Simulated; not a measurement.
# La2Fe2Co6, a composed functional: a self-consistent calculation at fixed positions

Program: an electronic-structure code (development build), plane waves with its own PAW datasets. The cell is a known structure type with other elements put in, at an estimated volume. It was generated, and needn't be a real material.

## Input

Lengths are in Å, energies in eV and positions fractional. Keys for the starting density, mixing and convergence are left out.

```yaml
crystal:
  lattice:
    - [2.947533, 1.701757, 4.776759]
    - [-2.947533, 1.701757, 4.776759]
    - [0.0, -3.403515, 4.776759]
  atoms:
    - { symbol: La, position: [0.25, 0.25, 0.25] }
    - { symbol: La, position: [0.75, 0.75, 0.75] }
    - { symbol: Fe, position: [0.0, 0.0, 0.0] }
    - { symbol: Fe, position: [0.5, 0.5, 0.5] }
    - { symbol: Co, position: [0.30786, 0.19204, 0.75] }
    - { symbol: Co, position: [0.75, 0.30786, 0.19204] }
    - { symbol: Co, position: [0.19204, 0.75, 0.30786] }
    - { symbol: Co, position: [0.69214, 0.80796, 0.25] }
    - { symbol: Co, position: [0.25, 0.69214, 0.80796] }
    - { symbol: Co, position: [0.80796, 0.25, 0.69214] }
kpoints:
  mp_grid: { grid: [4, 4, 4], shift: [0.0, 0.0, 0.0] }
magnetization:
  spin_polarized: false
scf:
  occupations: { method: gaussian, width: 0.0385 }
  lower_state_search: "off"
hamiltonian:
  pseudopotentials: { kind: paw }
  xc: { exchange: pbe, correlation: lyp }
basis:
  ecutwfc: 420
```

## Result

- Free energy: -52203.5213 eV per cell, -5220.3521 eV per atom (its zero depends on the PAW datasets)
- Energy extrapolated to zero smearing: -52203.5154 eV per cell
- Valence electrons: 156
- k-points at the start of the run: 14
- Spin: not polarised

Electrons near each atom are the smooth valence density's integral over a sphere (radii in Å: La 1.40, Fe 1.40, Co 1.39). The spheres may overlap, only waves up to 11 Å⁻¹ are summed, and the values aren't ionic charges.

| Atom | Electrons |
|---|---|
| La 1 | 8.51 |
| La 2 | 8.51 |
| Fe 3 | 17.23 |
| Fe 4 | 17.23 |
| Co 5 | 17.13 |
| Co 6 | 17.13 |
| Co 7 | 17.13 |
| Co 8 | 17.13 |
| Co 9 | 17.13 |
| Co 10 | 17.13 |

Long-wave Fourier components of the smooth valence density, as its integral over the cell times exp(-iG·r), in electrons:

| h k l | d, Å | Re | Im |
|---|---|---|---|
| 1 1 1 | 4.777 | 0.06 | 0.00 |
| 0 1 1 | 4.158 | 39.0 | 0.00 |
| 1 0 1 | 4.158 | 39.0 | 0.00 |
| 1 1 0 | 4.158 | 39.0 | 0.00 |
| 1 -1 0 | 2.947 | 2.35 | 0.00 |
| 0 1 -1 | 2.947 | 2.35 | 0.00 |
| 1 0 -1 | 2.947 | 2.35 | 0.00 |
| 1 2 1 | 2.933 | 8.65 | 0.00 |
| 1 1 2 | 2.933 | 8.65 | 0.00 |
| 2 1 1 | 2.933 | 8.65 | 0.00 |
| 1 2 0 | 2.508 | -31.4 | 0.00 |
| 0 1 2 | 2.508 | -31.4 | 0.00 |
| 0 2 1 | 2.508 | 31.4 | 0.00 |
| 1 0 2 | 2.508 | 31.4 | 0.00 |

This state isn't known to be the ground state.
